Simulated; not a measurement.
# Pd4Cd6K, LDA +U: a self-consistent calculation at fixed positions

Program: an electronic-structure code (development build), plane waves with its own PAW datasets. The cell is a known structure type with other elements put in, at an estimated volume. It was generated, and needn't be a real material.

## Input

Lengths are in Å, energies in eV and positions fractional. Keys for the starting density, mixing and convergence are left out.

```yaml
crystal:
  lattice:
    - [7.71617842, 0.0, 0.0]
    - [-3.85808921, 6.68240732, 0.0]
    - [0.0, 0.0, 4.25265546]
  atoms:
    - { symbol: Pd, position: [0.3333, 0.6667, 0.0] }
    - { symbol: Pd, position: [0.79441, 0.20559, 0.5] }
    - { symbol: Pd, position: [0.41118, 0.20559, 0.5] }
    - { symbol: Pd, position: [0.79441, 0.58882, 0.5] }
    - { symbol: Cd, position: [0.19539, 0.80461, 0.5] }
    - { symbol: Cd, position: [0.60922, 0.80461, 0.5] }
    - { symbol: Cd, position: [0.19539, 0.39078, 0.5] }
    - { symbol: Cd, position: [0.53424, 0.46576, 0.0] }
    - { symbol: Cd, position: [0.93152, 0.46576, 0.0] }
    - { symbol: Cd, position: [0.53424, 0.06848, 0.0] }
    - { symbol: K, position: [0.0, 0.0, 0.0] }
kpoints:
  mp_grid: { grid: [3, 3, 4], shift: [0.0, 0.0, 0.5] }
magnetization:
  spin_polarized: false
scf:
  occupations: { method: fermi_dirac }
  lower_state_search: "off"
hamiltonian:
  pseudopotentials: { kind: paw }
  xc: lda
  hubbard:
    projectors: all-electron-ortho-atomic
    sites: [{ species: Pd, l: d, u: 2.36, j: 0.57 }]
basis:
  ecutwfc: 420
```

## Result

- Free energy: -77583.2006 eV per cell, -7053.0182 eV per atom (its zero depends on the PAW datasets)
- Energy extrapolated to zero smearing: -77583.1316 eV per cell
- Valence electrons: 201
- k-points at the start of the run: 8
- Spin: not polarised

Electrons near each atom are the smooth valence density's integral over a sphere (radii in Å: Pd 1.40, Cd 1.40, K 1.40). The spheres may overlap, only waves up to 11 Å⁻¹ are summed, and the values aren't ionic charges.

| Atom | Electrons |
|---|---|
| Pd 1 | 17.43 |
| Pd 2 | 17.37 |
| Pd 3 | 17.37 |
| Pd 4 | 17.37 |
| Cd 5 | 18.82 |
| Cd 6 | 18.82 |
| Cd 7 | 18.82 |
| Cd 8 | 18.86 |
| Cd 9 | 18.86 |
| Cd 10 | 18.86 |
| K 11 | 7.89 |

Eigenvalues of the Hubbard occupation matrices (for one spin):

- Pd 1 4d: 0.97 0.97 0.97 0.97 0.97
- Pd 2 4d: 0.95 0.96 0.97 0.99 0.99
- Pd 3 4d: 0.95 0.96 0.97 0.99 0.99
- Pd 4 4d: 0.95 0.96 0.97 0.99 0.99

Long-wave Fourier components of the smooth valence density, as its integral over the cell times exp(-iG·r), in electrons:

| h k l | d, Å | Re | Im |
|---|---|---|---|
| 0 1 0 | 6.682 | -26.2 | -1.27 |
| 1 0 0 | 6.682 | -26.2 | 1.27 |
| 1 -1 0 | 6.682 | -26.2 | -1.28 |
| 0 0 1 | 4.253 | -22.4 | 0.00 |
| 1 1 0 | 3.858 | -7.16 | 0.00 |
| 1 -2 0 | 3.858 | -7.16 | 0.01 |
| 2 -1 0 | 3.858 | -7.16 | 0.01 |
| 0 1 1 | 3.588 | -11.0 | -1.41 |
| 0 1 -1 | 3.588 | -11.0 | -1.41 |
| 1 0 1 | 3.588 | -11.0 | 1.41 |
| 1 0 -1 | 3.588 | -11.0 | 1.41 |
| 1 -1 1 | 3.588 | -11.0 | -1.42 |
| 1 -1 -1 | 3.588 | -11.0 | -1.42 |
| 0 2 0 | 3.341 | -0.62 | -2.31 |

This state isn't known to be the ground state.
